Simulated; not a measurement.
# Mo2Cd2C, PBE +U with spin-orbit coupling: a self-consistent calculation at fixed positions

Program: an electronic-structure code (development build), plane waves with its own PAW datasets. The cell is a known structure type with other elements put in, at an estimated volume. It was generated, and needn't be a real material.

## Input

Lengths are in Å, energies in eV and positions fractional. Keys for the starting density, mixing and convergence are left out.

```yaml
crystal:
  lattice:
    - [1.930215, 3.343227, 0.0]
    - [-1.930215, 3.343227, 0.0]
    - [0.0, 0.0, 6.333339]
  atoms:
    - { symbol: Mo, position: [0.3333, 0.3334, 0.607] }
    - { symbol: Mo, position: [0.6667, 0.6666, 0.393] }
    - { symbol: Cd, position: [0.3333, 0.3334, 0.2265] }
    - { symbol: Cd, position: [0.6667, 0.6666, 0.7735] }
    - { symbol: C, position: [0.0, 0.0, 0.0] }
kpoints:
  mp_grid: { grid: [5, 5, 3], shift: [0.0, 0.0, 0.5] }
magnetization:
  noncollinear: true
  spin_orbit: true
scf:
  occupations: { method: fermi_dirac }
hamiltonian:
  pseudopotentials: { kind: paw_fr }
  xc: pbe
  hubbard:
    projectors: all-electron-ortho-atomic
    sites: [{ species: Mo, l: d, u_eff: 5.74 }]
basis:
  ecutwfc: 420
```

## Result

- Free energy: -26654.6355 eV per cell, -5330.9271 eV per atom (its zero depends on the PAW datasets)
- Energy extrapolated to zero smearing: -26654.5870 eV per cell
- Valence electrons: 72
- k-points at the start of the run: 24
- Spin: spinor wavefunctions, with every site's spin moment under 0.01 μB

Electrons near each atom are the smooth valence density's integral over a sphere (radii in Å: Mo 1.40, Cd 1.40, C 1.06). The spheres may overlap, only waves up to 11 Å⁻¹ are summed, and the values aren't ionic charges.

| Atom | Electrons |
|---|---|
| Mo 1 | 13.17 |
| Mo 2 | 13.17 |
| Cd 3 | 19.36 |
| Cd 4 | 19.36 |
| C 5 | 3.21 |

Eigenvalues of the Hubbard occupation matrices (spin and orbital together):

- Mo 1 4d: 0.28 0.28 0.38 0.38 0.56 0.56 0.78 0.78 0.81 0.81
- Mo 2 4d: 0.28 0.28 0.38 0.38 0.56 0.56 0.78 0.78 0.81 0.81

Long-wave Fourier components of the smooth valence density, as its integral over the cell times exp(-iG·r), in electrons:

| h k l | d, Å | Re | Im |
|---|---|---|---|
| 0 0 1 | 6.333 | -10.1 | 0.00 |
| 0 1 0 | 3.343 | -20.4 | 0.00 |
| 1 1 0 | 3.343 | -20.4 | 0.00 |
| 1 0 0 | 3.343 | -20.4 | 0.00 |
| 0 0 2 | 3.167 | -20.3 | 0.00 |
| 0 1 1 | 2.957 | -8.28 | 0.00 |
| 0 1 -1 | 2.957 | 21.0 | 0.00 |
| 1 0 1 | 2.957 | -8.29 | 0.00 |
| 1 0 -1 | 2.957 | 21.0 | 0.00 |
| 1 1 1 | 2.957 | 21.0 | 0.00 |
| 1 1 -1 | 2.957 | -8.29 | 0.00 |
| 0 1 2 | 2.299 | -4.19 | 0.00 |
| 0 1 -2 | 2.299 | 25.1 | 0.00 |
| 1 0 2 | 2.299 | -4.21 | 0.00 |

A later search on this cell and these settings reached a state 529 meV per atom lower, so the state above isn't the ground state.
